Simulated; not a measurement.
# Re3C3Ti3, r2SCAN: a self-consistent calculation at fixed positions

Program: an electronic-structure code (development build), plane waves with its own PAW datasets. The cell is a known structure type with other elements put in, at an estimated volume. It was generated, and needn't be a real material.

## Input

Lengths are in Å, energies in eV and positions fractional. Keys for the starting density, mixing and convergence are left out.

```yaml
crystal:
  lattice:
    - [3.18421, 5.515212, 0.0]
    - [-3.18421, 5.515212, 0.0]
    - [0.0, 0.0, 2.96687]
  atoms:
    - { symbol: Re, position: [0.0, 0.0, 0.5] }
    - { symbol: Re, position: [0.3333, 0.3334, 0.0] }
    - { symbol: Re, position: [0.6667, 0.6666, 0.0] }
    - { symbol: C, position: [0.273, 0.727, 0.0] }
    - { symbol: C, position: [0.727, 0.0, 0.0] }
    - { symbol: C, position: [0.0, 0.273, 0.0] }
    - { symbol: Ti, position: [0.615, 0.385, 0.5] }
    - { symbol: Ti, position: [0.385, 0.0, 0.5] }
    - { symbol: Ti, position: [0.0, 0.615, 0.5] }
kpoints:
  mp_grid: { grid: [3, 3, 6], shift: [0.0, 0.0, 0.0] }
magnetization:
  spin_polarized: false
scf:
  occupations: { method: fermi_dirac }
  lower_state_search: "off"
hamiltonian:
  pseudopotentials: { kind: paw }
  xc: r2scan
basis:
  ecutwfc: 500
```

## Result

- Free energy: -40904.4777 eV per cell, -4544.9420 eV per atom (its zero depends on the PAW datasets)
- Energy extrapolated to zero smearing: -40904.3976 eV per cell
- Valence electrons: 93
- k-points at the start of the run: 16
- Spin: not polarised

Electrons near each atom are the smooth valence density's integral over a sphere (radii in Å: Re 1.40, C 1.06, Ti 1.40). The spheres may overlap, only waves up to 11 Å⁻¹ are summed, and the values aren't ionic charges.

| Atom | Electrons |
|---|---|
| Re 1 | 14.16 |
| Re 2 | 14.35 |
| Re 3 | 14.35 |
| C 4 | 3.66 |
| C 5 | 3.66 |
| C 6 | 3.66 |
| Ti 7 | 11.67 |
| Ti 8 | 11.67 |
| Ti 9 | 11.67 |

Long-wave Fourier components of the smooth valence density, as its integral over the cell times exp(-iG·r), in electrons:

| h k l | d, Å | Re | Im |
|---|---|---|---|
| 0 1 0 | 5.515 | -2.73 | 0.00 |
| 1 1 0 | 5.515 | -2.72 | 0.00 |
| 1 0 0 | 5.515 | -2.72 | 0.00 |
| 1 2 0 | 3.184 | 12.9 | -12.2 |
| 1 -1 0 | 3.184 | 12.9 | -12.2 |
| 2 1 0 | 3.184 | 12.9 | 12.2 |
| 0 0 1 | 2.967 | -6.88 | 0.00 |
| 0 2 0 | 2.758 | 6.48 | 0.00 |
| 2 2 0 | 2.758 | 6.47 | 0.00 |
| 2 0 0 | 2.758 | 6.47 | 0.00 |
| 0 1 1 | 2.613 | -9.53 | 0.00 |
| 0 1 -1 | 2.613 | -9.53 | 0.00 |
| 1 0 1 | 2.613 | -9.53 | 0.00 |
| 1 0 -1 | 2.613 | -9.53 | 0.00 |

This state isn't known to be the ground state.
